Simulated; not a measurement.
# Tb2O8Ta2, a composed functional: a self-consistent calculation at fixed positions

Program: an electronic-structure code (development build), plane waves with its own PAW datasets. The cell is a known structure type with other elements put in, at an estimated volume. It was generated, and needn't be a real material.

## Input

Lengths are in Å, energies in eV and positions fractional. Keys for the starting density, mixing and convergence are left out.

```yaml
crystal:
  lattice:
    - [5.25024519, 0.0, 0.0]
    - [0.0, 5.40186512, 0.0]
    - [-0.56897463, 0.0, 5.03287161]
  atoms:
    - { symbol: Tb, position: [0.25, 0.7658, 0.0] }
    - { symbol: Tb, position: [0.75, 0.2342, 0.0] }
    - { symbol: O, position: [0.489, 0.434, 0.268] }
    - { symbol: O, position: [0.011, 0.434, 0.732] }
    - { symbol: O, position: [0.511, 0.566, 0.732] }
    - { symbol: O, position: [0.989, 0.566, 0.268] }
    - { symbol: Ta, position: [0.25, 0.3056, 0.5] }
    - { symbol: Ta, position: [0.75, 0.6944, 0.5] }
    - { symbol: O, position: [0.102, 0.084, 0.252] }
    - { symbol: O, position: [0.398, 0.084, 0.748] }
    - { symbol: O, position: [0.898, 0.916, 0.748] }
    - { symbol: O, position: [0.602, 0.916, 0.252] }
kpoints:
  mp_grid: { grid: [4, 4, 4], shift: [0.5, 0.0, 0.5] }
magnetization:
  spin_polarized: false
scf:
  occupations: { method: fermi_dirac, width: 0.02 }
  lower_state_search: "off"
hamiltonian:
  pseudopotentials: { kind: paw }
  xc:
    exchange: { pbe: { weight: 1.0, kappa: 1.219, mu: 0.1143 } }
    correlation: pbe
basis:
  ecutwfc: 420
```

## Result

- Free energy: -43670.0689 eV per cell, -3639.1724 eV per atom (its zero depends on the PAW datasets)
- Energy extrapolated to zero smearing: -43669.9877 eV per cell
- Valence electrons: 112
- k-points at the start of the run: 24
- Spin: not polarised

Electrons near each atom are the smooth valence density's integral over a sphere (radii in Å: Tb 1.40, O 0.95, Ta 1.40). The spheres may overlap, only waves up to 11 Å⁻¹ are summed, and the values aren't ionic charges.

| Atom | Electrons |
|---|---|
| Tb 1 | 16.98 |
| Tb 2 | 16.98 |
| O 3 | 5.78 |
| O 4 | 5.78 |
| O 5 | 5.78 |
| O 6 | 5.78 |
| Ta 7 | 12.28 |
| Ta 8 | 12.28 |
| O 9 | 5.78 |
| O 10 | 5.78 |
| O 11 | 5.78 |
| O 12 | 5.78 |

Long-wave Fourier components of the smooth valence density, as its integral over the cell times exp(-iG·r), in electrons:

| h k l | d, Å | Re | Im |
|---|---|---|---|
| 0 1 0 | 5.402 | -4.82 | 0.00 |
| 0 0 1 | 5.033 | 8.70 | 0.00 |
| 1 1 0 | 3.753 | 5.02 | 0.00 |
| 1 -1 0 | 3.753 | -5.02 | 0.00 |
| 0 1 1 | 3.682 | 9.81 | 0.00 |
| 0 1 -1 | 3.682 | 9.81 | 0.00 |
| 1 1 -1 | 3.132 | 36.8 | 0.00 |
| 1 -1 -1 | 3.132 | -36.8 | 0.00 |
| 1 1 1 | 2.898 | 34.2 | 0.00 |
| 1 -1 1 | 2.898 | -34.2 | 0.00 |
| 0 2 0 | 2.701 | -10.1 | 0.00 |
| 2 0 0 | 2.608 | -10.8 | 0.00 |
| 0 0 2 | 2.516 | -0.85 | 0.00 |
| 2 0 -1 | 2.430 | 1.38 | 0.00 |

This state isn't known to be the ground state.
